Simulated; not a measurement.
# As8Nd4, r2SCAN: a self-consistent calculation at fixed positions

Program: an electronic-structure code (development build), plane waves with its own PAW datasets. The cell is strained, with displaced atoms. It was generated, and needn't be a real material.

## Input

Lengths are in Å, energies in eV and positions fractional. Keys for the starting density, mixing and convergence are left out.

```yaml
crystal:
  lattice:
    - [4.031965, 0.016607, -0.022729]
    - [0.02757, 6.590547, 0.011044]
    - [1.028223, 0.020659, 9.866624]
  atoms:
    - { symbol: As, position: [0.27506, 0.644977, 0.168524] }
    - { symbol: As, position: [0.241165, 0.143017, 0.304536] }
    - { symbol: As, position: [0.690421, 0.330739, 0.806762] }
    - { symbol: As, position: [0.782017, 0.836121, 0.670166] }
    - { symbol: As, position: [0.91926, 0.365785, 0.466645] }
    - { symbol: As, position: [0.70635, 0.878548, 0.040711] }
    - { symbol: As, position: [0.158069, 0.638223, 0.560897] }
    - { symbol: As, position: [0.292227, 0.142861, 0.967047] }
    - { symbol: Nd, position: [0.784261, 0.270028, 0.144968] }
    - { symbol: Nd, position: [0.763136, 0.807935, 0.346774] }
    - { symbol: Nd, position: [0.242819, 0.683413, 0.8666] }
    - { symbol: Nd, position: [0.31342, 0.196719, 0.642201] }
kpoints:
  mp_grid: { grid: [5, 3, 2], shift: [0.5, 0.0, 0.5] }
magnetization:
  spin_polarized: false
scf:
  occupations: { method: gaussian, width: 0.026 }
  lower_state_search: standard
hamiltonian:
  pseudopotentials: { kind: paw }
  xc: r2scan
basis:
  ecutwfc: 500
```

## Result

- Free energy: -68296.1974 eV per cell, -5691.3498 eV per atom (its zero depends on the PAW datasets)
- Energy extrapolated to zero smearing: -68296.1841 eV per cell
- Valence electrons: 176
- k-points at the start of the run: 15
- Spin: not polarised

Electrons near each atom are the smooth valence density's integral over a sphere (radii in Å: As 1.40, Nd 1.40). The spheres may overlap, only waves up to 11 Å⁻¹ are summed, and the values aren't ionic charges.

| Atom | Electrons |
|---|---|
| As 1 | 14.18 |
| As 2 | 14.34 |
| As 3 | 14.32 |
| As 4 | 14.37 |
| As 5 | 14.37 |
| As 6 | 14.22 |
| As 7 | 14.48 |
| As 8 | 14.25 |
| Nd 9 | 11.73 |
| Nd 10 | 11.57 |
| Nd 11 | 11.57 |
| Nd 12 | 11.71 |

Long-wave Fourier components of the smooth valence density, as its integral over the cell times exp(-iG·r), in electrons:

| h k l | d, Å | Re | Im |
|---|---|---|---|
| 0 0 1 | 9.872 | 1.98 | 0.55 |
| 0 1 0 | 6.590 | 2.80 | -2.22 |
| 0 1 1 | 5.490 | 12.5 | -6.57 |
| 0 1 -1 | 5.473 | 13.9 | 4.23 |
| 0 0 2 | 4.936 | 1.00 | -10.2 |
| 1 0 0 | 4.013 | 6.88 | -4.59 |
| 0 1 2 | 3.957 | 13.8 | 2.51 |
| 0 1 -2 | 3.944 | -14.7 | 1.56 |
| 1 0 1 | 3.851 | -27.7 | -5.45 |
| 1 0 -1 | 3.596 | -15.9 | 4.05 |
| 1 1 0 | 3.439 | -14.7 | 9.75 |
| 1 -1 0 | 3.415 | -6.27 | 3.22 |
| 1 1 1 | 3.338 | -0.43 | 4.87 |
| 1 -1 1 | 3.312 | 14.6 | -0.56 |

This state isn't known to be the ground state.
